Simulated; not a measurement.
# Pd2Tl4, PBEsol: a self-consistent calculation at fixed positions

Program: an electronic-structure code (development build), plane waves with its own PAW datasets. The cell is a known structure type with other elements put in, then strained and with its atoms displaced. It was generated, and needn't be a real material.

## Input

Lengths are in Å, energies in eV and positions fractional. Keys for the starting density, mixing and convergence are left out.

```yaml
crystal:
  lattice:
    - [-0.003848, 0.003955, 5.532812]
    - [3.599566, -3.591826, 2.761348]
    - [3.594963, 3.583374, -2.766337]
  atoms:
    - { symbol: Pd, position: [0.271533, 0.98988, 0.983053], spin: 1, spin_axis: [0.97602, -0.21431, 0.03818] }
    - { symbol: Pd, position: [0.766281, 0.022081, 0.009955], spin: 1, spin_axis: [0.82662, 0.16554, 0.53786] }
    - { symbol: Tl, position: [0.731744, 0.514126, 0.896518] }
    - { symbol: Tl, position: [0.182724, 0.126489, 0.493757] }
    - { symbol: Tl, position: [0.359624, 0.46947, 0.195532] }
    - { symbol: Tl, position: [0.858006, 0.761459, 0.510583] }
kpoints:
  mp_grid: { grid: [4, 4, 4], shift: [0.0, 0.5, 0.0] }
magnetization:
  noncollinear: true
  spin_orbit: false
scf:
  occupations: { method: fermi_dirac, width: 0.0301 }
hamiltonian:
  pseudopotentials: { kind: paw }
  xc: pbesol
basis:
  ecutwfc: 420
```

## Result

- Free energy: -58996.3761 eV per cell, -9832.7294 eV per atom (its zero depends on the PAW datasets)
- Energy extrapolated to zero smearing: -58996.3714 eV per cell
- Valence electrons: 88
- k-points at the start of the run: 32
- Spin: spinor wavefunctions, with every site's spin moment under 0.01 μB

Electrons near each atom are the smooth valence density's integral over a sphere (radii in Å: Pd 1.40, Tl 1.40). The spheres may overlap, only waves up to 11 Å⁻¹ are summed, and the values aren't ionic charges.

| Atom | Electrons |
|---|---|
| Pd 1 | 17.20 |
| Pd 2 | 17.21 |
| Tl 3 | 11.29 |
| Tl 4 | 11.28 |
| Tl 5 | 11.26 |
| Tl 6 | 11.23 |

Long-wave Fourier components of the smooth valence density, as its integral over the cell times exp(-iG·r), in electrons:

| h k l | d, Å | Re | Im |
|---|---|---|---|
| 0 1 0 | 5.088 | 18.3 | 0.69 |
| 0 0 1 | 5.076 | 21.8 | -2.47 |
| 1 0 -1 | 4.389 | -2.22 | 1.47 |
| 1 0 0 | 4.385 | 2.23 | 0.88 |
| 1 1 0 | 4.383 | -3.12 | -3.86 |
| 1 1 -1 | 4.379 | -0.72 | 2.04 |
| 0 1 1 | 3.597 | 7.83 | -0.21 |
| 0 1 -1 | 3.590 | 13.5 | -6.27 |
| 1 -1 -1 | 2.785 | -20.5 | 6.38 |
| 1 -1 0 | 2.782 | 14.7 | -7.75 |
| 1 2 0 | 2.780 | -7.96 | -7.29 |
| 1 0 -2 | 2.779 | 13.5 | 3.75 |
| 1 1 1 | 2.778 | 20.2 | -5.05 |
| 1 2 -1 | 2.777 | 21.5 | 7.33 |

This state isn't known to be the ground state.
